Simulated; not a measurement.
# Rb2U2Ag2Se6, PBE: a self-consistent calculation at fixed positions

Program: an electronic-structure code (development build), plane waves with its own PAW datasets. The cell matches entry 4305441 of the Crystallography Open Database, at 1.009 times its volume per atom.

## Input

Lengths are in Å, energies in eV and positions fractional. Keys for the starting density, mixing and convergence are left out.

```yaml
crystal:
  lattice:
    - [4.218527, 0.0, 0.0]
    - [2.109263, -7.481616, 0.0]
    - [0.0, 0.0, -10.846207]
  atoms:
    - { symbol: Rb, position: [0.74604, 0.50792, 0.75] }
    - { symbol: Rb, position: [0.25396, 0.49208, 0.25] }
    - { symbol: U, position: [0.0, 0.0, 0.0] }
    - { symbol: U, position: [0.0, 0.0, 0.5] }
    - { symbol: Ag, position: [0.45827, 0.08346, 0.75] }
    - { symbol: Ag, position: [0.54173, 0.91654, 0.25] }
    - { symbol: Se, position: [0.06557, 0.86886, 0.75] }
    - { symbol: Se, position: [0.93443, 0.13114, 0.25] }
    - { symbol: Se, position: [0.37264, 0.25472, 0.95863] }
    - { symbol: Se, position: [0.62736, 0.74528, 0.45863] }
    - { symbol: Se, position: [0.62736, 0.74528, 0.04137] }
    - { symbol: Se, position: [0.37264, 0.25472, 0.54137] }
kpoints:
  mp_grid: { grid: [5, 3, 2], shift: [0.0, 0.0, 0.0] }
magnetization:
  spin_polarized: false
scf:
  occupations: { method: fermi_dirac }
  lower_state_search: "off"
hamiltonian:
  pseudopotentials: { kind: paw }
  xc: pbe
basis:
  ecutwfc: 420
```

## Result

- Free energy: -82722.9977 eV per cell, -6893.5831 eV per atom (its zero depends on the PAW datasets)
- Energy extrapolated to zero smearing: -82722.5643 eV per cell
- Valence electrons: 180
- k-points at the start of the run: 16
- Spin: not polarised

Electrons near each atom are the smooth valence density's integral over a sphere (radii in Å: Rb 1.40, U 1.40, Ag 1.40, Se 1.40). The spheres may overlap, only waves up to 11 Å⁻¹ are summed, and the values aren't ionic charges.

| Atom | Electrons |
|---|---|
| Rb 1 | 7.45 |
| Rb 2 | 7.45 |
| U 3 | 10.83 |
| U 4 | 10.83 |
| Ag 5 | 18.15 |
| Ag 6 | 18.15 |
| Se 7 | 15.14 |
| Se 8 | 15.14 |
| Se 9 | 15.09 |
| Se 10 | 15.09 |
| Se 11 | 15.09 |
| Se 12 | 15.09 |

Long-wave Fourier components of the smooth valence density, as the integral over the cell of the density times exp(-iG·r), in electrons:

| h k l | d, Å | Re | Im |
|---|---|---|---|
| 0 1 0 | 7.482 | 57.2 | 0.00 |
| 0 1 1 | 6.159 | 10.0 | 0.00 |
| 0 1 -1 | 6.159 | -10.0 | 0.00 |
| 0 0 2 | 5.423 | -5.54 | 0.00 |
| 0 1 2 | 4.391 | -16.9 | 0.00 |
| 0 1 -2 | 4.391 | -16.9 | 0.00 |
| 1 1 0 | 4.060 | -25.5 | 0.00 |
| 1 0 0 | 4.060 | -25.5 | 0.00 |
| 1 1 1 | 3.803 | -16.0 | 0.00 |
| 1 1 -1 | 3.803 | 16.0 | 0.00 |
| 1 0 1 | 3.803 | 16.0 | 0.00 |
| 1 0 -1 | 3.803 | -16.0 | 0.00 |
| 0 2 0 | 3.741 | -11.6 | 0.00 |
| 0 2 1 | 3.536 | 0.52 | 0.00 |

This state isn't known to be the ground state.
